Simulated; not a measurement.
# Si2LaPd2, PBEsol with spin-orbit coupling: a self-consistent calculation at fixed positions

Program: an electronic-structure code (development build), plane waves with its own PAW datasets. The cell is a known structure type with other elements put in, at an estimated volume. It was generated, and needn't be a real material.

## Input

Lengths are in Å, energies in eV and positions fractional. Keys for the starting density, mixing and convergence are left out.

```yaml
crystal:
  lattice:
    - [0.0, 4.134858, 0.0]
    - [4.134858, 0.0, 0.0]
    - [2.067429, 2.067429, -5.003565]
  atoms:
    - { symbol: Si, position: [0.384, 0.384, 0.232] }
    - { symbol: Si, position: [0.616, 0.616, 0.768] }
    - { symbol: La, position: [0.0, 0.0, 0.0] }
    - { symbol: Pd, position: [0.75, 0.25, 0.5] }
    - { symbol: Pd, position: [0.25, 0.75, 0.5] }
kpoints:
  mp_grid: { grid: [5, 5, 4], shift: [0.5, 0.5, 0.5] }
magnetization:
  noncollinear: true
  spin_orbit: true
scf:
  occupations: { method: fermi_dirac, width: 0.017 }
hamiltonian:
  pseudopotentials: { kind: paw_fr }
  xc: pbesol
basis:
  ecutwfc: 420
```

## Result

- Free energy: -21231.6507 eV per cell, -4246.3301 eV per atom (its zero depends on the PAW datasets)
- Energy extrapolated to zero smearing: -21231.6484 eV per cell
- Valence electrons: 55
- k-points at the start of the run: 30
- Spin: spinor wavefunctions, with every site's spin moment under 0.01 μB

Electrons near each atom are the smooth valence density's integral over a sphere (radii in Å: Si 1.40, La 1.40, Pd 1.40). The spheres may overlap, only waves up to 11 Å⁻¹ are summed, and the values aren't ionic charges.

| Atom | Electrons |
|---|---|
| Si 1 | 3.75 |
| Si 2 | 3.75 |
| La 3 | 8.29 |
| Pd 4 | 17.58 |
| Pd 5 | 17.58 |

Long-wave Fourier components of the smooth valence density, as its integral over the cell times exp(-iG·r), in electrons:

| h k l | d, Å | Re | Im |
|---|---|---|---|
| 0 0 1 | 5.004 | -22.5 | 0.00 |
| 0 1 0 | 3.821 | 2.94 | 0.00 |
| 0 1 1 | 3.821 | 2.94 | 0.00 |
| 1 0 0 | 3.821 | 2.94 | 0.00 |
| 1 0 1 | 3.821 | 2.94 | 0.00 |
| 1 1 1 | 2.924 | -17.0 | 0.00 |
| 1 -1 0 | 2.924 | -17.0 | 0.00 |
| 0 1 2 | 2.596 | 3.69 | 0.00 |
| 0 1 -1 | 2.596 | 3.70 | 0.00 |
| 1 0 2 | 2.596 | 3.69 | 0.00 |
| 1 0 -1 | 2.596 | 3.70 | 0.00 |
| 1 1 0 | 2.524 | 22.7 | 0.00 |
| 1 1 2 | 2.524 | 22.7 | 0.00 |
| 1 -1 1 | 2.524 | 22.7 | 0.00 |

This state isn't known to be the ground state.
